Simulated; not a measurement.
# ZnMnO3, r2SCAN +U: a self-consistent calculation at fixed positions

Program: an electronic-structure code (development build), plane waves with its own PAW datasets. The cell is a known structure type with other elements put in, then strained and with its atoms displaced. It was generated, and needn't be a real material.

## Input

Lengths are in Å, energies in eV and positions fractional. Keys for the starting density, mixing and convergence are left out.

```yaml
crystal:
  lattice:
    - [3.47016, 0.006452, 0.00903]
    - [0.006452, 3.514091, -0.00118]
    - [0.00903, -0.00118, 3.492358]
  atoms:
    - { symbol: Zn, position: [0.007727, 0.001399, 0.006014] }
    - { symbol: Mn, position: [0.490887, 0.501723, 0.49984], spin: 4.5 }
    - { symbol: O, position: [0.014065, 0.495697, 0.494753] }
    - { symbol: O, position: [0.494245, 0.988148, 0.503735] }
    - { symbol: O, position: [0.505709, 0.496081, 0.0032] }
kpoints:
  mp_grid: { grid: [5, 5, 5], shift: [0.0, 0.5, 0.0] }
magnetization:
  spin_polarized: true
scf:
  occupations: { method: fermi_dirac }
hamiltonian:
  pseudopotentials: { kind: paw }
  xc: r2scan
  hubbard:
    projectors: all-electron-ortho-atomic
    sites: [{ species: Mn, l: d, u_eff: 4.77 }]
    double_counting: amf
basis:
  ecutwfc: 500
```

## Result

- Free energy: -8934.5400 eV per cell, -1786.9080 eV per atom (its zero depends on the PAW datasets)
- Energy extrapolated to zero smearing: -8934.5399 eV per cell
- Valence electrons: 45
- k-points at the start of the run: 63
- Spin: collinear
- Total spin moment of the cell: about 1.0 μB

Electrons near each atom are the smooth valence density's integral over a sphere (radii in Å: Zn 1.40, Mn 1.40, O 0.95). The spheres may overlap, only waves up to 11 Å⁻¹ are summed, and the values aren't ionic charges. The spin moments are the program's own, from other spheres that don't overlap.

| Atom | Electrons | Spin moment, μB |
|---|---|---|
| Zn 1 | 10.76 | 0.01 |
| Mn 2 | 18.07 | 0.63 |
| O 3 | 5.98 | 0.17 |
| O 4 | 5.93 | 0.01 |
| O 5 | 5.94 | 0.01 |

Eigenvalues of the Hubbard occupation matrices (spin up; spin down):

- Mn 2 3d: 0.17 0.34 0.39 0.99 0.99; 0.20 0.20 0.36 0.41 0.99

Long-wave Fourier components of the smooth valence density, as the integral over the cell of the density times exp(-iG·r), in electrons:

| h k l | d, Å | Re | Im |
|---|---|---|---|
| 0 1 0 | 3.514 | -6.99 | 0.15 |
| 0 0 1 | 3.492 | -6.96 | -0.50 |
| 1 0 0 | 3.470 | -6.94 | -1.50 |
| 0 1 -1 | 2.478 | 12.5 | -0.48 |
| 0 1 1 | 2.476 | 12.5 | -0.43 |
| 1 1 0 | 2.474 | 12.5 | -0.26 |
| 1 0 1 | 2.468 | 12.4 | 0.37 |
| 1 -1 0 | 2.465 | 12.4 | 0.69 |
| 1 0 -1 | 2.455 | 12.4 | 1.20 |
| 1 1 1 | 2.022 | 8.38 | -0.91 |
| 1 -1 1 | 2.018 | 8.37 | -1.75 |
| 1 1 -1 | 2.016 | 8.35 | -0.32 |
| 1 -1 -1 | 2.010 | 8.34 | -1.16 |
| 0 2 0 | 1.757 | 19.8 | 0.40 |

This state isn't known to be the ground state.
